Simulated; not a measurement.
# La2Ag4, r2SCAN: a self-consistent calculation at fixed positions

Program: an electronic-structure code (development build), plane waves with its own PAW datasets. The cell is a known structure type with other elements put in, at an estimated volume. It was generated, and needn't be a real material.

## Input

Lengths are in Å, energies in eV and positions fractional. Keys for the starting density, mixing and convergence are left out.

```yaml
crystal:
  lattice:
    - [-2.431497, 3.94979, 4.143039]
    - [4.862995, 0.0, 0.0]
    - [2.431497, 3.94979, -4.143039]
  atoms:
    - { symbol: La, position: [0.78875, 0.53875, 0.71125] }
    - { symbol: La, position: [0.21125, 0.46125, 0.28875] }
    - { symbol: Ag, position: [0.61225, 0.16449, 0.28327] }
    - { symbol: Ag, position: [0.21673, 0.16449, 0.88775] }
    - { symbol: Ag, position: [0.38775, 0.83551, 0.71673] }
    - { symbol: Ag, position: [0.78327, 0.83551, 0.11225] }
kpoints:
  mp_grid: { grid: [3, 4, 3], shift: [0.0, 0.5, 0.0] }
magnetization:
  spin_polarized: false
scf:
  occupations: { method: fermi_dirac, width: 0.0111 }
  lower_state_search: "off"
hamiltonian:
  pseudopotentials: { kind: paw }
  xc: r2scan
basis:
  ecutwfc: 500
```

## Result

- Free energy: -42946.7164 eV per cell, -7157.7861 eV per atom (its zero depends on the PAW datasets)
- Energy extrapolated to zero smearing: -42946.7154 eV per cell
- Valence electrons: 98
- k-points at the start of the run: 12
- Spin: not polarised

Electrons near each atom are the smooth valence density's integral over a sphere (radii in Å: La 1.40, Ag 1.40). The spheres may overlap, only waves up to 11 Å⁻¹ are summed, and the values aren't ionic charges.

| Atom | Electrons |
|---|---|
| La 1 | 8.08 |
| La 2 | 8.08 |
| Ag 3 | 18.09 |
| Ag 4 | 18.09 |
| Ag 5 | 18.09 |
| Ag 6 | 18.09 |

Long-wave Fourier components of the smooth valence density, as its integral over the cell times exp(-iG·r), in electrons:

| h k l | d, Å | Re | Im |
|---|---|---|---|
| 0 0 1 | 5.718 | 14.9 | 0.00 |
| 1 0 0 | 5.718 | -14.9 | 0.00 |
| 0 1 0 | 4.194 | 19.4 | 0.00 |
| 1 -1 -1 | 4.194 | 19.4 | 0.00 |
| 1 0 -1 | 4.143 | -18.2 | 0.00 |
| 1 0 1 | 3.950 | 35.7 | 0.00 |
| 0 1 -1 | 2.929 | 17.5 | 0.00 |
| 1 1 0 | 2.929 | -17.5 | 0.00 |
| 1 -1 -2 | 2.929 | 17.5 | 0.00 |
| 2 -1 -1 | 2.929 | -17.5 | 0.00 |
| 1 1 1 | 2.875 | 27.0 | 0.00 |
| 0 1 2 | 2.875 | 27.0 | 0.00 |
| 1 -1 1 | 2.875 | 27.0 | 0.00 |
| 2 -1 0 | 2.875 | 27.0 | 0.00 |

This state isn't known to be the ground state.
